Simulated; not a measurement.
# F3CsCa, HSE06: a self-consistent calculation at fixed positions

Program: an electronic-structure code (development build), plane waves with its own PAW datasets. The cell is a known structure type with other elements put in, at an estimated volume. It was generated, and needn't be a real material.

## Input

Lengths are in Å, energies in eV and positions fractional. Keys for the starting density, mixing and convergence are left out.

```yaml
crystal:
  lattice:
    - [4.409219, 0.0, 0.0]
    - [0.0, 4.409219, 0.0]
    - [0.0, 0.0, 4.409219]
  atoms:
    - { symbol: F, position: [0.0, 0.5, 0.5] }
    - { symbol: F, position: [0.5, 0.0, 0.5] }
    - { symbol: F, position: [0.5, 0.5, 0.0] }
    - { symbol: Cs, position: [0.0, 0.0, 0.0] }
    - { symbol: Ca, position: [0.5, 0.5, 0.5] }
kpoints:
  mp_grid: { grid: [3, 3, 3], shift: [0, 0, 0] }
magnetization:
  spin_polarized: false
scf:
  occupations: { method: fermi_dirac }
hamiltonian:
  pseudopotentials: { kind: paw }
  xc: hse06
basis:
  ecutwfc: 420
```

## Result

The hybrid ran on the mesh above. Its free energy and density were then corrected to a 4×4×4 mesh, by adding the change that a PBE run showed between the two meshes.

- Free energy: -9926.8411 eV per cell, -1985.3682 eV per atom (its zero depends on the PAW datasets)
- Valence electrons: 40
- k-points at the start of the run: 4
- Spin: not polarised

Electrons near each atom are the smooth valence density's integral over a sphere (radii in Å: F 0.96, Cs 1.40, Ca 1.40). The spheres may overlap, only waves up to 11 Å⁻¹ are summed, and the values aren't ionic charges.

| Atom | Electrons |
|---|---|
| F 1 | 6.77 |
| F 2 | 6.77 |
| F 3 | 6.77 |
| Cs 4 | 6.73 |
| Ca 5 | 8.74 |

Long-wave Fourier components of the smooth valence density, as its integral over the cell times exp(-iG·r), in electrons:

| h k l | d, Å | Re | Im |
|---|---|---|---|
| 0 0 1 | 4.409 | -8.44 | 0.00 |
| 0 1 0 | 4.409 | -8.44 | 0.00 |
| 1 0 0 | 4.409 | -8.44 | 0.00 |
| 0 1 1 | 3.118 | 3.37 | 0.00 |
| 0 1 -1 | 3.118 | 3.37 | 0.00 |
| 1 0 1 | 3.118 | 3.37 | 0.00 |
| 1 0 -1 | 3.118 | 3.37 | 0.00 |
| 1 1 0 | 3.118 | 3.37 | 0.00 |
| 1 -1 0 | 3.118 | 3.37 | 0.00 |
| 1 1 1 | 2.546 | 12.2 | 0.00 |
| 1 1 -1 | 2.546 | 12.2 | 0.00 |
| 1 -1 1 | 2.546 | 12.2 | 0.00 |
| 1 -1 -1 | 2.546 | 12.2 | 0.00 |
| 0 0 2 | 2.205 | 18.7 | 0.00 |

This state isn't known to be the ground state.
